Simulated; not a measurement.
# Ru2F4, a composed functional: a self-consistent calculation at fixed positions

Program: an electronic-structure code (development build), plane waves with its own PAW datasets. The cell is a known structure type with other elements put in, at an estimated volume. It was generated, and needn't be a real material.

## Input

Lengths are in Å, energies in eV and positions fractional. Keys for the starting density, mixing and convergence are left out.

```yaml
crystal:
  lattice:
    - [4.73143603, 0.0, 0.0]
    - [0.0, 4.73143603, 0.0]
    - [0.0, 0.0, 3.137199]
  atoms:
    - { symbol: Ru, position: [0.0, 0.0, 0.0] }
    - { symbol: Ru, position: [0.5, 0.5, 0.5] }
    - { symbol: F, position: [0.302, 0.302, 0.0] }
    - { symbol: F, position: [0.198, 0.802, 0.5] }
    - { symbol: F, position: [0.698, 0.698, 0.0] }
    - { symbol: F, position: [0.802, 0.198, 0.5] }
kpoints:
  mp_grid: { grid: [4, 4, 6], shift: [0.5, 0.5, 0.5] }
magnetization:
  spin_polarized: false
scf:
  occupations: { method: fermi_dirac }
  lower_state_search: "off"
hamiltonian:
  pseudopotentials: { kind: paw }
  xc: { exchange: { rpbe: 0.78, slater: 0.22 }, correlation: pbesol }
basis:
  ecutwfc: 420
```

## Result

- Free energy: -14929.5961 eV per cell, -2488.2660 eV per atom (its zero depends on the PAW datasets)
- Energy extrapolated to zero smearing: -14929.5723 eV per cell
- Valence electrons: 60
- k-points at the start of the run: 9
- Spin: not polarised

Electrons near each atom are the smooth valence density's integral over a sphere (radii in Å: Ru 1.40, F 0.96). The spheres may overlap, only waves up to 11 Å⁻¹ are summed, and the values aren't ionic charges.

| Atom | Electrons |
|---|---|
| Ru 1 | 15.40 |
| Ru 2 | 15.40 |
| F 3 | 6.77 |
| F 4 | 6.77 |
| F 5 | 6.77 |
| F 6 | 6.77 |

Long-wave Fourier components of the smooth valence density, as its integral over the cell times exp(-iG·r), in electrons:

| h k l | d, Å | Re | Im |
|---|---|---|---|
| 1 1 0 | 3.346 | 23.3 | 0.00 |
| 1 -1 0 | 3.346 | 23.3 | 0.00 |
| 0 1 1 | 2.615 | 10.6 | 0.00 |
| 0 1 -1 | 2.615 | 10.6 | 0.00 |
| 1 0 1 | 2.615 | 10.6 | 0.00 |
| 1 0 -1 | 2.615 | 10.6 | 0.00 |
| 0 2 0 | 2.366 | 0.39 | 0.00 |
| 2 0 0 | 2.366 | 0.39 | 0.00 |
| 1 1 1 | 2.288 | -16.1 | 0.00 |
| 1 1 -1 | 2.288 | -16.1 | 0.00 |
| 1 -1 1 | 2.288 | 16.1 | 0.00 |
| 1 -1 -1 | 2.288 | 16.1 | 0.00 |
| 1 2 0 | 2.116 | 9.61 | 0.00 |
| 1 -2 0 | 2.116 | -9.61 | 0.00 |

This state isn't known to be the ground state.
